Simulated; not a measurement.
# LaO3Ti, a composed functional: a self-consistent calculation at fixed positions

Program: an electronic-structure code (development build), plane waves with its own PAW datasets. The cell is a known structure type with other elements put in, at an estimated volume. It was generated, and needn't be a real material.

## Input

Lengths are in Å, energies in eV and positions fractional. Keys for the starting density, mixing and convergence are left out.

```yaml
crystal:
  lattice:
    - [3.851173, 0.0, 0.0]
    - [0.0, 3.851173, 0.0]
    - [0.0, 0.0, 3.851173]
  atoms:
    - { symbol: La, position: [0.0, 0.0, 0.0] }
    - { symbol: O, position: [0.5, 0.5, 0.0] }
    - { symbol: O, position: [0.0, 0.5, 0.5] }
    - { symbol: O, position: [0.5, 0.0, 0.5] }
    - { symbol: Ti, position: [0.5, 0.5, 0.5], spin: 1.0 }
kpoints:
  mp_grid: { grid: [5, 5, 5], shift: [0, 0, 0] }
magnetization:
  spin_polarized: true
scf:
  occupations: { method: fermi_dirac, width: 0.0152 }
hamiltonian:
  pseudopotentials: { kind: paw }
  xc:
    exchange: hjs_pbesol
    correlation: pbesol
    exx: { coeff: 0.212, omega: 0.23 }
basis:
  ecutwfc: 420
```

## Result

- Free energy: -10360.8420 eV per cell, -2072.1684 eV per atom (its zero depends on the PAW datasets)
- Energy extrapolated to zero smearing: -10360.8417 eV per cell
- Valence electrons: 41
- k-points at the start of the run: 10
- Spin: collinear
- Total spin moment of the cell: about 0.7 μB

Electrons near each atom are the smooth valence density's integral over a sphere (radii in Å: La 1.40, O 0.95, Ti 1.40). The spheres may overlap, only waves up to 11 Å⁻¹ are summed, and the values aren't ionic charges. The spin moments are the program's own, from other spheres that don't overlap.

| Atom | Electrons | Spin moment, μB |
|---|---|---|
| La 1 | 8.14 | 0.07 |
| O 2 | 5.80 | -0.01 |
| O 3 | 5.80 | -0.01 |
| O 4 | 5.80 | -0.01 |
| Ti 5 | 12.53 | 0.37 |

Long-wave Fourier components of the smooth valence density, as the integral over the cell of the density times exp(-iG·r), in electrons:

| h k l | d, Å | Re | Im |
|---|---|---|---|
| 0 0 1 | 3.851 | -8.03 | 0.00 |
| 0 1 0 | 3.851 | -8.03 | 0.00 |
| 1 0 0 | 3.851 | -8.03 | 0.00 |
| 0 1 1 | 2.723 | 5.79 | 0.00 |
| 0 1 -1 | 2.723 | 5.79 | 0.00 |
| 1 0 1 | 2.723 | 5.79 | 0.00 |
| 1 0 -1 | 2.723 | 5.79 | 0.00 |
| 1 1 0 | 2.723 | 5.79 | 0.00 |
| 1 -1 0 | 2.723 | 5.79 | 0.00 |
| 1 1 1 | 2.224 | 7.06 | 0.00 |
| 1 1 -1 | 2.224 | 7.06 | 0.00 |
| 1 -1 1 | 2.224 | 7.06 | 0.00 |
| 1 -1 -1 | 2.224 | 7.06 | 0.00 |
| 0 0 2 | 1.926 | 14.3 | 0.00 |

This state isn't known to be the ground state. A hybrid can settle in a wrong state on a partly filled d or f shell, so these values are doubtful.
